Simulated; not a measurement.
# RuCs2Cl6, PBE +U: a self-consistent calculation at fixed positions

Program: an electronic-structure code (development build), plane waves with its own PAW datasets. The cell is a known structure type with other elements put in, at an estimated volume. It was generated, and needn't be a real material.

## Input

Lengths are in Å, energies in eV and positions fractional. Keys for the starting density, mixing and convergence are left out.

```yaml
crystal:
  lattice:
    - [0.0, 5.35367195, 5.35367195]
    - [5.35367195, 0.0, 5.35367195]
    - [5.35367195, 5.35367195, 0.0]
  atoms:
    - { symbol: Ru, position: [0.0, 0.0, 0.0], spin: 2.0 }
    - { symbol: Cs, position: [0.25, 0.25, 0.25] }
    - { symbol: Cs, position: [0.75, 0.75, 0.75] }
    - { symbol: Cl, position: [0.777503747, 0.222496253, 0.222496253] }
    - { symbol: Cl, position: [0.222496253, 0.777503747, 0.777503747] }
    - { symbol: Cl, position: [0.222496253, 0.777503747, 0.222496253] }
    - { symbol: Cl, position: [0.777503747, 0.222496253, 0.777503747] }
    - { symbol: Cl, position: [0.222496253, 0.222496253, 0.777503747] }
    - { symbol: Cl, position: [0.777503747, 0.777503747, 0.222496253] }
kpoints:
  mp_grid: { grid: [3, 3, 3], shift: [0.0, 0.0, 0.0] }
magnetization:
  spin_polarized: true
scf:
  occupations: { method: gaussian, width: 0.0272 }
hamiltonian:
  pseudopotentials: { kind: paw }
  xc: pbe
  hubbard:
    sites: [{ species: Ru, l: d, u_eff: 2.51 }]
    projectors: all-electron-ortho-atomic
basis:
  ecutwfc: 420
```

## Result

- Free energy: -23706.7928 eV per cell, -2634.0881 eV per atom (its zero depends on the PAW datasets)
- Energy extrapolated to zero smearing: -23706.7928 eV per cell
- Valence electrons: 76
- k-points at the start of the run: 14 (the crystal's symmetry wasn't imposed)
- Spin: collinear
- Total spin moment of the cell: about 2.0 μB

Electrons near each atom are the smooth valence density's integral over a sphere (radii in Å: Ru 1.40, Cs 1.40, Cl 1.28). The spheres may overlap, only waves up to 11 Å⁻¹ are summed, and the values aren't ionic charges. The spin moments are the program's own, from other spheres that don't overlap.

| Atom | Electrons | Spin moment, μB |
|---|---|---|
| Ru 1 | 14.94 | 1.45 |
| Cs 2 | 6.67 | 0.00 |
| Cs 3 | 6.67 | 0.00 |
| Cl 4 | 6.20 | 0.02 |
| Cl 5 | 6.20 | 0.02 |
| Cl 6 | 6.19 | 0.03 |
| Cl 7 | 6.19 | 0.03 |
| Cl 8 | 6.19 | 0.03 |
| Cl 9 | 6.19 | 0.03 |

Eigenvalues of the Hubbard occupation matrices (spin up; spin down):

- Ru 1 4d: 0.55 0.56 0.99 0.99 0.99; 0.24 0.25 0.47 0.49 0.99

Long-wave Fourier components of the smooth valence density, as its integral over the cell times exp(-iG·r), in electrons:

| h k l | d, Å | Re | Im |
|---|---|---|---|
| 0 0 1 | 6.182 | 20.0 | 0.00 |
| 0 1 0 | 6.182 | 20.0 | 0.00 |
| 1 0 0 | 6.182 | 20.0 | 0.00 |
| 1 1 1 | 6.182 | 20.0 | 0.00 |
| 0 1 1 | 5.354 | 13.0 | 0.00 |
| 1 0 1 | 5.354 | 13.1 | 0.00 |
| 1 1 0 | 5.354 | 13.1 | 0.00 |
| 0 1 -1 | 3.786 | 11.9 | 0.00 |
| 1 0 -1 | 3.786 | 11.8 | 0.00 |
| 1 1 2 | 3.786 | 11.8 | 0.00 |
| 1 2 1 | 3.786 | 11.8 | 0.00 |
| 1 -1 0 | 3.786 | 11.8 | 0.00 |
| 2 1 1 | 3.786 | 11.8 | 0.00 |
| 0 1 2 | 3.228 | 8.80 | 0.00 |

This state isn't known to be the ground state.
